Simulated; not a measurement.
# SrGeO3, PBEsol: a self-consistent calculation at fixed positions

Program: an electronic-structure code (development build), plane waves with its own PAW datasets. The cell matches entry 1551295 of the Crystallography Open Database, at 0.988 times its volume per atom.

## Input

Lengths are in Å, energies in eV and positions fractional. Keys for the starting density, mixing and convergence are left out.

```yaml
crystal:
  lattice:
    - [3.776868, 0.0, 0.0]
    - [0.0, 3.776868, 0.0]
    - [0.0, 0.0, 3.776868]
  atoms:
    - { symbol: Sr, position: [0.0, 0.0, 0.0] }
    - { symbol: Ge, position: [0.5, 0.5, 0.5] }
    - { symbol: O, position: [0.0, 0.5, 0.5] }
    - { symbol: O, position: [0.5, 0.0, 0.5] }
    - { symbol: O, position: [0.5, 0.5, 0.0] }
kpoints:
  mp_grid: { grid: [5, 5, 5], shift: [0.5, 0.5, 0.5] }
magnetization:
  spin_polarized: false
scf:
  occupations: { method: gaussian, width: 0.0262 }
  lower_state_search: "off"
hamiltonian:
  pseudopotentials: { kind: paw }
  xc: pbesol
basis:
  ecutwfc: 420
```

## Result

- Free energy: -9432.1438 eV per cell, -1886.4288 eV per atom (its zero depends on the PAW datasets)
- Energy extrapolated to zero smearing: -9432.1438 eV per cell
- Valence electrons: 42
- k-points at the start of the run: 10
- Spin: not polarised

Electrons near each atom are the smooth valence density's integral over a sphere (radii in Å: Sr 1.40, Ge 1.40, O 0.95). The spheres may overlap, only waves up to 11 Å⁻¹ are summed, and the values aren't ionic charges.

| Atom | Electrons |
|---|---|
| Sr 1 | 8.14 |
| Ge 2 | 14.54 |
| O 3 | 5.77 |
| O 4 | 5.77 |
| O 5 | 5.77 |

Long-wave Fourier components of the smooth valence density, as its integral over the cell times exp(-iG·r), in electrons:

| h k l | d, Å | Re | Im |
|---|---|---|---|
| 0 0 1 | 3.777 | -9.70 | 0.00 |
| 0 1 0 | 3.777 | -9.70 | 0.00 |
| 1 0 0 | 3.777 | -9.70 | 0.00 |
| 0 1 1 | 2.671 | 8.67 | 0.00 |
| 0 1 -1 | 2.671 | 8.67 | 0.00 |
| 1 0 1 | 2.671 | 8.67 | 0.00 |
| 1 0 -1 | 2.671 | 8.67 | 0.00 |
| 1 1 0 | 2.671 | 8.67 | 0.00 |
| 1 -1 0 | 2.671 | 8.67 | 0.00 |
| 1 1 1 | 2.181 | 5.21 | 0.00 |
| 1 1 -1 | 2.181 | 5.21 | 0.00 |
| 1 -1 1 | 2.181 | 5.21 | 0.00 |
| 1 -1 -1 | 2.181 | 5.21 | 0.00 |
| 0 0 2 | 1.888 | 17.3 | 0.00 |

This state isn't known to be the ground state.
